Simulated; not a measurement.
# Ga2CdSe4, PBE: a self-consistent calculation at fixed positions

Program: an electronic-structure code (development build), plane waves with its own PAW datasets. The cell is a known structure type with other elements put in, then strained and with its atoms displaced. It was generated, and needn't be a real material.

## Input

Lengths are in Å, energies in eV and positions fractional. Keys for the starting density, mixing and convergence are left out.

```yaml
crystal:
  lattice:
    - [0.334909, 5.513752, 0.08581]
    - [6.0131, 0.334909, -0.091445]
    - [3.25661, 2.846815, -5.061529]
  atoms:
    - { symbol: Ga, position: [0.505526, 0.49408, 0.003532] }
    - { symbol: Ga, position: [0.748908, 0.244901, 0.505252] }
    - { symbol: Cd, position: [0.993683, 0.992421, 0.008746] }
    - { symbol: Se, position: [0.403131, 0.414343, 0.716905] }
    - { symbol: Se, position: [0.592785, 0.111763, 0.284036] }
    - { symbol: Se, position: [0.885799, 0.864693, 0.719343] }
    - { symbol: Se, position: [0.125813, 0.598097, 0.279499] }
kpoints:
  mp_grid: { grid: [4, 4, 4], shift: [0.5, 0.0, 0.5] }
magnetization:
  spin_polarized: false
scf:
  occupations: { method: fermi_dirac }
  lower_state_search: "off"
hamiltonian:
  pseudopotentials: { kind: paw }
  xc: pbe
basis:
  ecutwfc: 420
```

## Result

- Free energy: -37699.9929 eV per cell, -5385.7133 eV per atom (its zero depends on the PAW datasets)
- Energy extrapolated to zero smearing: -37699.9929 eV per cell
- Valence electrons: 110
- k-points at the start of the run: 32
- Spin: not polarised

Electrons near each atom are the smooth valence density's integral over a sphere (radii in Å: Ga 1.40, Cd 1.40, Se 1.40). The spheres may overlap, only waves up to 11 Å⁻¹ are summed, and the values aren't ionic charges.

| Atom | Electrons |
|---|---|
| Ga 1 | 12.28 |
| Ga 2 | 12.38 |
| Cd 3 | 18.88 |
| Se 4 | 15.09 |
| Se 5 | 15.21 |
| Se 6 | 15.17 |
| Se 7 | 15.21 |

Long-wave Fourier components of the smooth valence density, as its integral over the cell times exp(-iG·r), in electrons:

| h k l | d, Å | Re | Im |
|---|---|---|---|
| 0 1 1 | 5.226 | 2.42 | 8.86 |
| 0 1 0 | 5.071 | 2.83 | -8.31 |
| 0 0 1 | 5.055 | 6.06 | -0.81 |
| 1 0 0 | 4.890 | 3.08 | 11.0 |
| 1 0 1 | 4.754 | 3.19 | -9.59 |
| 1 1 1 | 4.300 | 16.5 | 1.25 |
| 1 -1 0 | 3.825 | 15.4 | -0.70 |
| 1 1 0 | 3.278 | 32.7 | 46.1 |
| 1 1 2 | 3.272 | 33.3 | -45.9 |
| 1 -1 -1 | 3.119 | 30.9 | -43.2 |
| 0 2 1 | 2.990 | -11.0 | -0.19 |
| 1 -1 1 | 2.986 | 32.6 | 40.1 |
| 0 1 2 | 2.980 | 8.12 | -10.3 |
| 1 0 -1 | 2.915 | 8.03 | -8.00 |

This state isn't known to be the ground state.
